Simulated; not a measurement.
# LaBi, PBE with spin-orbit coupling: a self-consistent calculation at fixed positions

Program: an electronic-structure code (development build), plane waves with its own PAW datasets. The cell is a known structure type with other elements put in, at an estimated volume, with no exact symmetry. It was generated, and needn't be a real material.

## Input

Lengths are in Å, energies in eV and positions fractional. Keys for the starting density, mixing and convergence are left out.

```yaml
crystal:
  lattice:
    - [0.02026485, 3.34438445, 3.38762317]
    - [3.29748923, 0.04300084, 3.36488819]
    - [3.2989968, 3.32315604, 0.04149327]
  atoms:
    - { symbol: La, position: [0.005427, 0.98764, 0.016385] }
    - { symbol: Bi, position: [0.531512, 0.50554, 0.486742] }
kpoints:
  mp_grid: { grid: [5, 5, 5], shift: [0.5, 0.0, 0.5] }
magnetization:
  noncollinear: true
  spin_orbit: true
scf:
  occupations: { method: fermi_dirac }
hamiltonian:
  pseudopotentials: { kind: paw_fr }
  xc: pbe
basis:
  ecutwfc: 420
```

## Result

- Free energy: -18695.9213 eV per cell, -9347.9607 eV per atom (its zero depends on the PAW datasets)
- Energy extrapolated to zero smearing: -18695.9156 eV per cell
- Valence electrons: 26
- k-points at the start of the run: 63
- Spin: spinor wavefunctions, with every site's spin moment under 0.01 μB

Electrons near each atom are the smooth valence density's integral over a sphere (radii in Å: La 1.40, Bi 1.40). The spheres may overlap, only waves up to 11 Å⁻¹ are summed, and the values aren't ionic charges.

| Atom | Electrons |
|---|---|
| La 1 | 8.16 |
| Bi 2 | 13.07 |

Long-wave Fourier components of the smooth valence density, as its integral over the cell times exp(-iG·r), in electrons:

| h k l | d, Å | Re | Im |
|---|---|---|---|
| 1 1 1 | 3.872 | -4.30 | 1.17 |
| 1 0 0 | 3.840 | -4.19 | 1.78 |
| 0 0 1 | 3.808 | -4.37 | -1.41 |
| 0 1 0 | 3.806 | -4.38 | 0.78 |
| 1 1 0 | 3.355 | 13.4 | -1.86 |
| 1 0 1 | 3.312 | 13.3 | -1.64 |
| 0 1 1 | 3.288 | 13.3 | 0.31 |
| 2 1 1 | 2.380 | 7.94 | -2.21 |
| 1 2 1 | 2.355 | 8.03 | -1.00 |
| 1 0 -1 | 2.342 | 7.83 | -1.40 |
| 1 1 2 | 2.341 | 8.00 | -0.76 |
| 0 1 -1 | 2.335 | 7.94 | -0.23 |
| 1 -1 0 | 2.326 | 7.86 | -1.17 |
| 2 2 1 | 2.032 | -2.53 | 1.62 |

This state isn't known to be the ground state.
